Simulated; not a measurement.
# Eu2Ir2In8, LDA: a self-consistent calculation at fixed positions

Program: an electronic-structure code (development build), plane waves with its own PAW datasets. The cell is disordered. It was generated, and needn't be a real material.

## Input

Lengths are in Å, energies in eV and positions fractional. Keys for the starting density, mixing and convergence are left out.

```yaml
crystal:
  lattice:
    - [7.597382, -0.436855, -0.150866]
    - [-1.061292, 6.779171, 0.914858]
    - [-0.141796, -0.057327, 6.373995]
  atoms:
    - { symbol: Eu, position: [0.853154, 0.015808, 0.349937] }
    - { symbol: Eu, position: [0.519027, 0.771738, 0.946066] }
    - { symbol: Ir, position: [0.257436, 0.060247, 0.081847] }
    - { symbol: Ir, position: [0.674952, 0.318218, 0.015794] }
    - { symbol: In, position: [0.529892, 0.167645, 0.613104] }
    - { symbol: In, position: [0.703026, 0.578488, 0.598864] }
    - { symbol: In, position: [0.060249, 0.641716, 0.302943] }
    - { symbol: In, position: [0.201519, 0.313309, 0.526429] }
    - { symbol: In, position: [0.149505, 0.433896, 0.939051] }
    - { symbol: In, position: [0.433492, 0.798641, 0.428745] }
    - { symbol: In, position: [0.913118, 0.058775, 0.848594] }
    - { symbol: In, position: [0.152746, 0.843788, 0.690647] }
kpoints:
  mp_grid: { grid: [3, 3, 3], shift: [0.5, 0.0, 0.5] }
magnetization:
  spin_polarized: false
scf:
  occupations: { method: methfessel_paxton, width: 0.2786 }
  lower_state_search: "off"
hamiltonian:
  pseudopotentials: { kind: paw }
  xc: lda
basis:
  ecutwfc: 420
```

## Result

- Free energy: -84098.9358 eV per cell, -7008.2447 eV per atom (its zero depends on the PAW datasets)
- Energy extrapolated to zero smearing: -84098.7298 eV per cell
- Valence electrons: 172
- k-points at the start of the run: 14
- Spin: not polarised

Electrons near each atom are the smooth valence density's integral over a sphere (radii in Å: Eu 1.40, Ir 1.40, In 1.40). The spheres may overlap, only waves up to 11 Å⁻¹ are summed, and the values aren't ionic charges.

| Atom | Electrons |
|---|---|
| Eu 1 | 14.74 |
| Eu 2 | 14.73 |
| Ir 3 | 15.58 |
| Ir 4 | 15.53 |
| In 5 | 11.49 |
| In 6 | 11.45 |
| In 7 | 11.44 |
| In 8 | 11.48 |
| In 9 | 11.46 |
| In 10 | 11.59 |
| In 11 | 11.53 |
| In 12 | 11.52 |

Long-wave Fourier components of the smooth valence density, as its integral over the cell times exp(-iG·r), in electrons:

| h k l | d, Å | Re | Im |
|---|---|---|---|
| 1 0 0 | 7.438 | -1.28 | -7.59 |
| 0 1 0 | 6.716 | 18.5 | -0.86 |
| 0 0 1 | 6.324 | 3.49 | 8.29 |
| 1 -1 0 | 5.599 | -4.61 | 3.67 |
| 0 1 1 | 4.909 | 4.79 | -16.3 |
| 1 0 -1 | 4.854 | -1.01 | 6.92 |
| 1 0 1 | 4.782 | -4.54 | -8.41 |
| 1 1 0 | 4.536 | 7.50 | -7.39 |
| 1 -1 -1 | 4.447 | -7.71 | -5.08 |
| 0 1 -1 | 4.349 | -2.67 | -8.01 |
| 1 -1 1 | 3.977 | -2.79 | 6.82 |
| 1 1 1 | 3.819 | 13.2 | -10.0 |
| 2 0 0 | 3.719 | -6.51 | -22.0 |
| 2 -1 0 | 3.586 | 10.9 | 10.4 |

This state isn't known to be the ground state.
